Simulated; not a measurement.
# PdF6RhRb2, a composed functional: a self-consistent calculation at fixed positions

Program: an electronic-structure code (development build), plane waves with its own PAW datasets. The cell is a known structure type with other elements put in, at an estimated volume. It was generated, and needn't be a real material.

## Input

Lengths are in Å, energies in eV and positions fractional. Keys for the starting density, mixing and convergence are left out.

```yaml
crystal:
  lattice:
    - [0.0, 4.251004, 4.251004]
    - [4.251004, 0.0, 4.251004]
    - [4.251004, 4.251004, 0.0]
  atoms:
    - { symbol: Pd, position: [0.5, 0.5, 0.5] }
    - { symbol: F, position: [0.776, 0.224, 0.224] }
    - { symbol: F, position: [0.224, 0.776, 0.224] }
    - { symbol: F, position: [0.224, 0.776, 0.776] }
    - { symbol: F, position: [0.776, 0.224, 0.776] }
    - { symbol: F, position: [0.224, 0.224, 0.776] }
    - { symbol: F, position: [0.776, 0.776, 0.224] }
    - { symbol: Rh, position: [0.0, 0.0, 0.0] }
    - { symbol: Rb, position: [0.25, 0.25, 0.25] }
    - { symbol: Rb, position: [0.75, 0.75, 0.75] }
kpoints:
  mp_grid: { grid: [4, 4, 4], shift: [0.0, 0.0, 0.0] }
magnetization:
  spin_polarized: false
scf:
  occupations: { method: fermi_dirac }
  lower_state_search: "off"
hamiltonian:
  pseudopotentials: { kind: paw }
  xc: { exchange: b88, correlation: none }
basis:
  ecutwfc: 420
```

## Result

- Free energy: -24548.5313 eV per cell, -2454.8531 eV per atom (its zero depends on the PAW datasets)
- Energy extrapolated to zero smearing: -24548.4176 eV per cell
- Valence electrons: 95
- k-points at the start of the run: 8
- Spin: not polarised

Electrons near each atom are the smooth valence density's integral over a sphere (radii in Å: Pd 1.40, F 0.96, Rh 1.40, Rb 1.40). The spheres may overlap, only waves up to 11 Å⁻¹ are summed, and the values aren't ionic charges.

| Atom | Electrons |
|---|---|
| Pd 1 | 16.90 |
| F 2 | 6.75 |
| F 3 | 6.75 |
| F 4 | 6.75 |
| F 5 | 6.75 |
| F 6 | 6.75 |
| F 7 | 6.75 |
| Rh 8 | 17.32 |
| Rb 9 | 7.47 |
| Rb 10 | 7.47 |

Long-wave Fourier components of the smooth valence density, as its integral over the cell times exp(-iG·r), in electrons:

| h k l | d, Å | Re | Im |
|---|---|---|---|
| 0 0 1 | 4.909 | 5.09 | 0.00 |
| 0 1 0 | 4.909 | 5.09 | 0.00 |
| 1 0 0 | 4.909 | 5.09 | 0.00 |
| 1 1 1 | 4.909 | 5.09 | 0.00 |
| 0 1 1 | 4.251 | 28.7 | 0.00 |
| 1 0 1 | 4.251 | 28.7 | 0.00 |
| 1 1 0 | 4.251 | 28.7 | 0.00 |
| 0 1 -1 | 3.006 | 20.7 | 0.00 |
| 1 0 -1 | 3.006 | 20.7 | 0.00 |
| 1 1 2 | 3.006 | 20.7 | 0.00 |
| 1 2 1 | 3.006 | 20.7 | 0.00 |
| 1 -1 0 | 3.006 | 20.7 | 0.00 |
| 2 1 1 | 3.006 | 20.7 | 0.00 |
| 0 1 2 | 2.563 | -2.49 | 0.00 |

This state isn't known to be the ground state.
